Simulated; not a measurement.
# NaAlSe2, r2SCAN: a self-consistent calculation at fixed positions

Program: an electronic-structure code (development build), plane waves with its own PAW datasets. The cell is a crystal's, with a point defect. It was generated, and needn't be a real material.

## Input

Lengths are in Å, energies in eV and positions fractional. Keys for the starting density, mixing and convergence are left out.

```yaml
crystal:
  lattice:
    - [1.907522, 3.304404, 0.002717]
    - [-1.911435, 3.306663, 0.000532]
    - [0.005254, -2.200299, 6.903537]
  atoms:
    - { symbol: Na, position: [0.520336, 0.539946, 0.5067] }
    - { symbol: Al, position: [0.022331, 0.93931, 0.990406] }
    - { symbol: Se, position: [0.359487, 0.221511, 0.810547] }
    - { symbol: Se, position: [0.708946, 0.675292, 0.220293] }
kpoints:
  mp_grid: { grid: [6, 6, 3], shift: [0.0, 0.0, 0.0] }
magnetization:
  spin_polarized: false
scf:
  occupations: { method: cold, width: 0.0992 }
  lower_state_search: "off"
hamiltonian:
  pseudopotentials: { kind: paw }
  xc: r2scan
basis:
  ecutwfc: 500
```

## Result

- Free energy: -12989.4395 eV per cell, -3247.3599 eV per atom (its zero depends on the PAW datasets)
- Energy extrapolated to zero smearing: -12989.4395 eV per cell
- Valence electrons: 44
- k-points at the start of the run: 56
- Spin: not polarised

Electrons near each atom are the smooth valence density's integral over a sphere (radii in Å: Na 1.40, Al 1.40, Se 1.40). The spheres may overlap, only waves up to 11 Å⁻¹ are summed, and the values aren't ionic charges.

| Atom | Electrons |
|---|---|
| Na 1 | 8.30 |
| Al 2 | 2.00 |
| Se 3 | 15.26 |
| Se 4 | 15.15 |

Long-wave Fourier components of the smooth valence density, as the integral over the cell of the density times exp(-iG·r), in electrons:

| h k l | d, Å | Re | Im |
|---|---|---|---|
| 0 0 1 | 6.905 | 2.09 | -0.42 |
| 0 0 2 | 3.452 | -12.1 | 3.34 |
| 0 1 0 | 3.267 | -9.25 | 0.87 |
| 1 0 0 | 3.265 | -16.6 | 3.04 |
| 1 1 -1 | 3.264 | 1.54 | 3.95 |
| 0 1 -1 | 3.152 | -13.3 | -10.4 |
| 1 1 0 | 3.150 | -11.5 | -4.40 |
| 1 0 -1 | 3.147 | -14.8 | 1.95 |
| 1 0 1 | 2.788 | 21.0 | -5.77 |
| 0 1 1 | 2.788 | 24.8 | 2.52 |
| 1 1 -2 | 2.785 | 26.2 | 4.33 |
| 0 1 -2 | 2.586 | -13.0 | -2.90 |
| 1 1 1 | 2.585 | -21.0 | 2.39 |
| 1 0 -2 | 2.582 | -7.89 | 0.29 |

This state isn't known to be the ground state.
